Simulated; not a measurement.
# Sr4Sn2S8, r2SCAN: a self-consistent calculation at fixed positions

Program: an electronic-structure code (development build), plane waves with its own PAW datasets. The cell is a slab in vacuum. It was generated, and needn't be a real material.

## Input

Lengths are in Å, energies in eV and positions fractional. Keys for the starting density, mixing and convergence are left out.

```yaml
crystal:
  lattice:
    - [9.97818, 0.0, 0.0]
    - [0.182602, -5.851987, 0.0]
    - [0.0, 0.0, 22.03430058]
  atoms:
    - { symbol: Sr, position: [0.999137, 0.001796, 0.61423781] }
    - { symbol: Sr, position: [0.508673, 0.999729, 0.61129109] }
    - { symbol: Sr, position: [0.749262, 0.811285, 0.40837515] }
    - { symbol: Sr, position: [0.248284, 0.352532, 0.51622158] }
    - { symbol: Sn, position: [0.748893, 0.323077, 0.52619381] }
    - { symbol: Sn, position: [0.243472, 0.876275, 0.3993679] }
    - { symbol: S, position: [0.945364, 0.460732, 0.58258585] }
    - { symbol: S, position: [0.057488, 0.021501, 0.45466463] }
    - { symbol: S, position: [0.55527, 0.45776, 0.57936342] }
    - { symbol: S, position: [0.443093, 0.025487, 0.45613005] }
    - { symbol: S, position: [0.753414, 0.336081, 0.41981447] }
    - { symbol: S, position: [0.250702, 0.488554, 0.38576219] }
    - { symbol: S, position: [0.757914, 0.93021, 0.54069264] }
    - { symbol: S, position: [0.255261, 0.773335, 0.57823219] }
kpoints:
  mp_grid: { grid: [2, 3, 1], shift: [0.5, 0.0, 0.0] }
magnetization:
  spin_polarized: false
scf:
  occupations: { method: fermi_dirac }
  lower_state_search: "off"
hamiltonian:
  pseudopotentials: { kind: paw }
  xc: r2scan
efield:
  axis: 3
  dipole_correction: true
basis:
  ecutwfc: 500
```

## Result

- Free energy: -33559.4930 eV per cell, -2397.1066 eV per atom (its zero depends on the PAW datasets)
- Energy extrapolated to zero smearing: -33559.4797 eV per cell
- Valence electrons: 116
- k-points at the start of the run: 3
- Spin: not polarised

Electrons near each atom are the smooth valence density's integral over a sphere (radii in Å: Sr 1.40, Sn 1.40, S 1.32). The spheres may overlap, only waves up to 11 Å⁻¹ are summed, and the values aren't ionic charges.

| Atom | Electrons |
|---|---|
| Sr 1 | 8.01 |
| Sr 2 | 8.00 |
| Sr 3 | 7.94 |
| Sr 4 | 7.99 |
| Sn 5 | 12.45 |
| Sn 6 | 12.29 |
| S 7 | 5.32 |
| S 8 | 5.28 |
| S 9 | 5.36 |
| S 10 | 5.21 |
| S 11 | 5.39 |
| S 12 | 5.29 |
| S 13 | 5.46 |
| S 14 | 5.28 |

Long-wave Fourier components of the smooth valence density, as the integral over the cell of the density times exp(-iG·r), in electrons:

| h k l | d, Å | Re | Im |
|---|---|---|---|
| 0 0 1 | 22.034 | -100 | 2.45 |
| 0 0 2 | 11.017 | 60.3 | -4.11 |
| 1 0 0 | 9.973 | 0.69 | 0.02 |
| 1 0 1 | 9.086 | -7.56 | -1.99 |
| 1 0 -1 | 9.086 | 6.73 | -1.69 |
| 1 0 2 | 7.394 | 10.9 | 6.37 |
| 1 0 -2 | 7.394 | -11.3 | 5.54 |
| 0 0 3 | 7.345 | -14.4 | 4.84 |
| 1 0 3 | 5.914 | -9.95 | -10.1 |
| 1 0 -3 | 5.914 | 11.4 | -8.63 |
| 0 1 0 | 5.852 | 13.9 | -3.02 |
| 0 1 1 | 5.656 | -4.43 | 5.64 |
| 0 1 -1 | 5.656 | -16.9 | 4.51 |
| 0 0 4 | 5.509 | -19.3 | -5.29 |

This state isn't known to be the ground state.
